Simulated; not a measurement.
# PdHgCl6Cs2, a composed functional: a self-consistent calculation at fixed positions

Program: an electronic-structure code (development build), plane waves with its own PAW datasets. The cell is strained, with displaced atoms. It was generated, and needn't be a real material.

## Input

Lengths are in Å, energies in eV and positions fractional. Keys for the starting density, mixing and convergence are left out.

```yaml
crystal:
  lattice:
    - [0.005532, 7.405557, 0.017109]
    - [7.484643, 0.005532, 0.034834]
    - [3.719604, 3.693028, -5.420893]
  atoms:
    - { symbol: Pd, position: [0.962414, 0.987549, 0.029389] }
    - { symbol: Hg, position: [0.462117, 0.476097, 0.024595] }
    - { symbol: Cl, position: [0.307869, 0.301467, 0.43595] }
    - { symbol: Cl, position: [0.697272, 0.710249, 0.58143] }
    - { symbol: Cs, position: [0.758268, 0.256281, 0.487808] }
    - { symbol: Cs, position: [0.248678, 0.73779, 0.503628] }
    - { symbol: Cl, position: [0.23493, 0.219193, 0.978937] }
    - { symbol: Cl, position: [0.226839, 0.772597, 0.99573] }
    - { symbol: Cl, position: [0.778279, 0.791876, 0.000171] }
    - { symbol: Cl, position: [0.807701, 0.2208, 0.984496] }
kpoints:
  mp_grid: { grid: [3, 3, 4], shift: [0.5, 0.0, 0.0] }
magnetization:
  spin_polarized: false
scf:
  occupations: { method: fermi_dirac, width: 0.0405 }
  lower_state_search: "off"
hamiltonian:
  pseudopotentials: { kind: paw }
  xc:
    exchange: { pbe: { weight: 1.0, kappa: 0.586, mu: 0.194 } }
    correlation: pbe
basis:
  ecutwfc: 420
```

## Result

- Free energy: -38436.7415 eV per cell, -3843.6741 eV per atom (its zero depends on the PAW datasets)
- Energy extrapolated to zero smearing: -38436.7415 eV per cell
- Valence electrons: 98
- k-points at the start of the run: 19
- Spin: not polarised

Electrons near each atom are the smooth valence density's integral over a sphere (radii in Å: Pd 1.40, Hg 1.40, Cl 1.28, Cs 1.40). The spheres may overlap, only waves up to 11 Å⁻¹ are summed, and the values aren't ionic charges.

| Atom | Electrons |
|---|---|
| Pd 1 | 17.62 |
| Hg 2 | 18.58 |
| Cl 3 | 6.24 |
| Cl 4 | 6.17 |
| Cs 5 | 6.67 |
| Cs 6 | 6.67 |
| Cl 7 | 6.20 |
| Cl 8 | 6.18 |
| Cl 9 | 6.31 |
| Cl 10 | 6.41 |

Long-wave Fourier components of the smooth valence density, as its integral over the cell times exp(-iG·r), in electrons:

| h k l | d, Å | Re | Im |
|---|---|---|---|
| 0 1 0 | 6.196 | -0.89 | -1.27 |
| 0 1 1 | 6.142 | 2.31 | -1.09 |
| 1 0 0 | 6.137 | -0.56 | -0.76 |
| 1 0 1 | 6.111 | 2.47 | -0.64 |
| 0 0 1 | 5.447 | 32.3 | -3.75 |
| 1 1 1 | 5.268 | 31.5 | 4.22 |
| 1 -1 0 | 5.260 | 32.0 | 5.87 |
| 1 1 0 | 3.805 | 28.2 | 9.92 |
| 1 -1 1 | 3.790 | 28.8 | -0.04 |
| 1 -1 -1 | 3.778 | 28.4 | 7.75 |
| 1 1 2 | 3.768 | 28.9 | 2.16 |
| 0 2 1 | 3.742 | 28.7 | 0.30 |
| 2 0 1 | 3.703 | 27.1 | 8.82 |
| 0 1 -1 | 3.279 | 7.57 | -0.95 |

This state isn't known to be the ground state.
